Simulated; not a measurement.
# Si2Se4, a composed functional: a self-consistent calculation at fixed positions

Program: an electronic-structure code (development build), plane waves with its own PAW datasets. The cell is strained, with displaced atoms. It was generated, and needn't be a real material.

## Input

Lengths are in Å, energies in eV and positions fractional. Keys for the starting density, mixing and convergence are left out.

```yaml
crystal:
  lattice:
    - [0.08108, -0.172978, 5.909047]
    - [4.863048, -3.178615, 3.110179]
    - [4.778342, 3.172769, -2.976192]
  atoms:
    - { symbol: Si, position: [0.260168, 0.995167, 0.007582] }
    - { symbol: Si, position: [0.739615, 0.999557, 0.001402] }
    - { symbol: Se, position: [0.217089, 0.912918, 0.334248] }
    - { symbol: Se, position: [0.792689, 0.077445, 0.663772] }
    - { symbol: Se, position: [0.294308, 0.323749, 0.91172] }
    - { symbol: Se, position: [0.706446, 0.661851, 0.097377] }
kpoints:
  mp_grid: { grid: [3, 2, 2], shift: [0, 0, 0] }
magnetization:
  spin_polarized: false
scf:
  occupations: { method: fermi_dirac }
hamiltonian:
  pseudopotentials: { kind: paw }
  xc: { preset: r2scan0, exx: 0.181 }
basis:
  ecutwfc: 500
```

## Result

The hybrid ran on the mesh above. Its free energy and density were then corrected to a 4×4×4 mesh, by adding the change that an r2SCAN run showed between the two meshes.

- Free energy: -23191.1525 eV per cell, -3865.1921 eV per atom (its zero depends on the PAW datasets)
- Valence electrons: 72
- k-points at the start of the run: 8
- Spin: not polarised

Electrons near each atom are the smooth valence density's integral over a sphere (radii in Å: Si 1.40, Se 1.40). The spheres may overlap, only waves up to 11 Å⁻¹ are summed, and the values aren't ionic charges.

| Atom | Electrons |
|---|---|
| Si 1 | 3.74 |
| Si 2 | 3.64 |
| Se 3 | 15.13 |
| Se 4 | 15.08 |
| Se 5 | 15.23 |
| Se 6 | 15.18 |

Long-wave Fourier components of the smooth valence density, as its integral over the cell times exp(-iG·r), in electrons:

| h k l | d, Å | Re | Im |
|---|---|---|---|
| 0 0 1 | 5.197 | 13.8 | -0.88 |
| 0 1 0 | 5.197 | 15.5 | 0.21 |
| 1 1 0 | 5.095 | -0.81 | -0.85 |
| 1 0 -1 | 4.971 | -1.35 | -1.28 |
| 0 1 1 | 4.819 | 6.20 | -0.01 |
| 1 1 -1 | 4.393 | 1.88 | -0.45 |
| 1 0 0 | 4.146 | -1.23 | -0.18 |
| 1 2 0 | 3.280 | 43.9 | 2.58 |
| 1 0 -2 | 3.214 | -44.5 | -0.30 |
| 1 1 1 | 3.174 | -44.3 | -0.45 |
| 1 -1 -1 | 3.113 | 42.2 | -1.85 |
| 0 1 -1 | 3.085 | -36.4 | -1.79 |
| 2 1 -1 | 2.950 | 41.6 | 0.59 |
| 1 2 1 | 2.855 | -2.01 | 0.24 |

This state isn't known to be the ground state.
